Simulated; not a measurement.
# Si2Os2In, r2SCAN: a self-consistent calculation at fixed positions

Program: an electronic-structure code (development build), plane waves with its own PAW datasets. The cell is a known structure type with other elements put in, then strained and with its atoms displaced. It was generated, and needn't be a real material.

## Input

Lengths are in Å, energies in eV and positions fractional. Keys for the starting density, mixing and convergence are left out.

```yaml
crystal:
  lattice:
    - [0.006653, 4.019451, 0.009359]
    - [4.053933, 0.006653, -0.072895]
    - [2.11677, 2.001949, -4.775354]
  atoms:
    - { symbol: Si, position: [0.366607, 0.357786, 0.27518] }
    - { symbol: Si, position: [0.596481, 0.675368, 0.735722] }
    - { symbol: Os, position: [0.736623, 0.254105, 0.524762] }
    - { symbol: Os, position: [0.251517, 0.733117, 0.505126] }
    - { symbol: In, position: [0.017387, 0.034038, 0.959664] }
kpoints:
  mp_grid: { grid: [5, 5, 4], shift: [0.5, 0.0, 0.5] }
magnetization:
  spin_polarized: false
scf:
  occupations: { method: methfessel_paxton, width: 0.0283 }
  lower_state_search: "off"
hamiltonian:
  pseudopotentials: { kind: paw }
  xc: r2scan
basis:
  ecutwfc: 500
```

## Result

- Free energy: -29684.2452 eV per cell, -5936.8490 eV per atom (its zero depends on the PAW datasets)
- Energy extrapolated to zero smearing: -29684.2451 eV per cell
- Valence electrons: 53
- k-points at the start of the run: 50
- Spin: not polarised

Electrons near each atom are the smooth valence density's integral over a sphere (radii in Å: Si 1.40, Os 1.40, In 1.40). The spheres may overlap, only waves up to 11 Å⁻¹ are summed, and the values aren't ionic charges.

| Atom | Electrons |
|---|---|
| Si 1 | 4.34 |
| Si 2 | 4.72 |
| Os 3 | 15.53 |
| Os 4 | 15.51 |
| In 5 | 11.40 |

Long-wave Fourier components of the smooth valence density, as its integral over the cell times exp(-iG·r), in electrons:

| h k l | d, Å | Re | Im |
|---|---|---|---|
| 0 0 1 | 4.741 | -16.0 | 4.95 |
| 0 1 1 | 3.776 | 8.96 | 0.59 |
| 1 0 0 | 3.707 | 5.06 | -1.30 |
| 1 0 1 | 3.694 | 6.42 | 1.11 |
| 0 1 0 | 3.678 | 5.28 | -1.73 |
| 1 1 1 | 2.858 | -8.31 | -0.27 |
| 1 -1 0 | 2.849 | -8.37 | 1.28 |
| 0 1 2 | 2.537 | 4.27 | 2.10 |
| 1 0 -1 | 2.490 | 8.31 | -1.87 |
| 1 0 2 | 2.479 | 7.81 | 2.32 |
| 1 -1 -1 | 2.474 | 20.5 | 0.40 |
| 1 1 2 | 2.472 | 20.2 | -0.45 |
| 0 1 -1 | 2.450 | 6.48 | -2.86 |
| 1 1 0 | 2.424 | 19.7 | -0.82 |

This state isn't known to be the ground state.
